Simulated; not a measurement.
# Ba2CaOsO6, r2SCAN with spin-orbit coupling: a self-consistent calculation at fixed positions

Program: an electronic-structure code (development build), plane waves with its own PAW datasets. The cell is strained, with displaced atoms. It was generated, and needn't be a real material.

## Input

Lengths are in Å, energies in eV and positions fractional. Keys for the starting density, mixing and convergence are left out.

```yaml
crystal:
  lattice:
    - [-0.061084, 4.114289, 4.182791]
    - [4.116139, -0.04053, 4.162236]
    - [4.093593, 4.071188, -0.017983]
  atoms:
    - { symbol: Ba, position: [0.248021, 0.253667, 0.242965] }
    - { symbol: Ba, position: [0.769749, 0.7305, 0.751663] }
    - { symbol: Ca, position: [0.502704, 0.484578, 0.520112] }
    - { symbol: Os, position: [0.018518, 0.997398, 0.990881] }
    - { symbol: O, position: [0.784896, 0.236501, 0.223887] }
    - { symbol: O, position: [0.230836, 0.765394, 0.240573] }
    - { symbol: O, position: [0.237909, 0.763995, 0.769178] }
    - { symbol: O, position: [0.758363, 0.240708, 0.762043] }
    - { symbol: O, position: [0.243932, 0.233391, 0.763363] }
    - { symbol: O, position: [0.774068, 0.768546, 0.236879] }
kpoints:
  mp_grid: { grid: [4, 4, 4], shift: [0.5, 0.0, 0.0] }
magnetization:
  noncollinear: true
  spin_orbit: true
scf:
  occupations: { method: methfessel_paxton, width: 0.1385 }
hamiltonian:
  pseudopotentials: { kind: paw_fr }
  xc: r2scan
basis:
  ecutwfc: 500
```

## Result

- Free energy: -28516.5056 eV per cell, -2851.6506 eV per atom (its zero depends on the PAW datasets)
- Energy extrapolated to zero smearing: -28516.5065 eV per cell
- Valence electrons: 82
- k-points at the start of the run: 32
- Spin: spinor wavefunctions, with every site's spin moment under 0.01 μB

Electrons near each atom are the smooth valence density's integral over a sphere (radii in Å: Ba 1.40, Ca 1.40, Os 1.40, O 0.95). The spheres may overlap, only waves up to 11 Å⁻¹ are summed, and the values aren't ionic charges.

| Atom | Electrons |
|---|---|
| Ba 1 | 7.36 |
| Ba 2 | 7.36 |
| Ca 3 | 9.05 |
| Os 4 | 15.65 |
| O 5 | 5.72 |
| O 6 | 5.74 |
| O 7 | 5.77 |
| O 8 | 5.73 |
| O 9 | 5.75 |
| O 10 | 5.70 |

Long-wave Fourier components of the smooth valence density, as the integral over the cell of the density times exp(-iG·r), in electrons:

| h k l | d, Å | Re | Im |
|---|---|---|---|
| 1 0 0 | 4.832 | 8.96 | -1.39 |
| 0 1 0 | 4.801 | 6.70 | -0.64 |
| 0 0 1 | 4.765 | 8.12 | 1.66 |
| 1 1 1 | 4.737 | 7.28 | -0.27 |
| 1 1 0 | 4.181 | 18.2 | -0.47 |
| 0 1 1 | 4.135 | 18.4 | -0.67 |
| 1 0 1 | 4.112 | 18.1 | -2.65 |
| 1 0 -1 | 2.954 | 12.3 | 0.32 |
| 1 -1 0 | 2.946 | 12.0 | -2.78 |
| 2 1 1 | 2.933 | 11.9 | -2.42 |
| 0 1 -1 | 2.931 | 11.8 | 1.03 |
| 1 2 1 | 2.926 | 12.1 | 1.41 |
| 1 1 2 | 2.887 | 11.7 | -0.95 |
| 2 1 0 | 2.526 | 2.02 | -1.77 |

A later search on this cell and these settings reached a state 21 meV per atom lower, so the state above isn't the ground state.
